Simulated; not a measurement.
# In2Br2, PBE: a self-consistent calculation at fixed positions

Program: an electronic-structure code (development build), plane waves with its own PAW datasets. The cell is a known structure type with other elements put in, at an estimated volume. It was generated, and needn't be a real material.

## Input

Lengths are in Å, energies in eV and positions fractional. Keys for the starting density, mixing and convergence are left out.

```yaml
crystal:
  lattice:
    - [4.454113, 0.0, 0.0]
    - [2.227057, -5.982577, 0.0]
    - [0.0, 0.0, -4.604146]
  atoms:
    - { symbol: In, position: [0.398, 0.204, 0.75] }
    - { symbol: In, position: [0.602, 0.796, 0.25] }
    - { symbol: Br, position: [0.145, 0.71, 0.75] }
    - { symbol: Br, position: [0.855, 0.29, 0.25] }
kpoints:
  mp_grid: { grid: [4, 3, 4], shift: [0.5, 0.5, 0.0] }
magnetization:
  spin_polarized: false
scf:
  occupations: { method: fermi_dirac }
  lower_state_search: "off"
hamiltonian:
  pseudopotentials: { kind: paw }
  xc: pbe
basis:
  ecutwfc: 420
```

## Result

- Free energy: -16764.7187 eV per cell, -4191.1797 eV per atom (its zero depends on the PAW datasets)
- Energy extrapolated to zero smearing: -16764.7186 eV per cell
- Valence electrons: 40
- k-points at the start of the run: 18
- Spin: not polarised

Electrons near each atom are the smooth valence density's integral over a sphere (radii in Å: In 1.40, Br 1.40). The spheres may overlap, only waves up to 11 Å⁻¹ are summed, and the values aren't ionic charges.

| Atom | Electrons |
|---|---|
| In 1 | 11.26 |
| In 2 | 11.26 |
| Br 3 | 6.04 |
| Br 4 | 6.04 |

Long-wave Fourier components of the smooth valence density, as its integral over the cell times exp(-iG·r), in electrons:

| h k l | d, Å | Re | Im |
|---|---|---|---|
| 0 1 0 | 5.983 | 3.50 | 0.00 |
| 1 0 0 | 4.174 | -9.70 | 0.00 |
| 1 1 0 | 4.174 | -9.70 | 0.00 |
| 0 1 1 | 3.649 | 9.18 | 0.00 |
| 0 1 -1 | 3.649 | -9.18 | 0.00 |
| 1 0 1 | 3.092 | 14.0 | 0.00 |
| 1 0 -1 | 3.092 | -14.0 | 0.00 |
| 1 1 1 | 3.092 | -14.0 | 0.00 |
| 1 1 -1 | 3.092 | 14.0 | 0.00 |
| 0 2 0 | 2.991 | -17.5 | 0.00 |
| 1 2 0 | 2.971 | -0.11 | 0.00 |
| 1 -1 0 | 2.971 | -0.11 | 0.00 |
| 0 2 1 | 2.508 | 8.81 | 0.00 |
| 0 2 -1 | 2.508 | -8.81 | 0.00 |

This state isn't known to be the ground state.
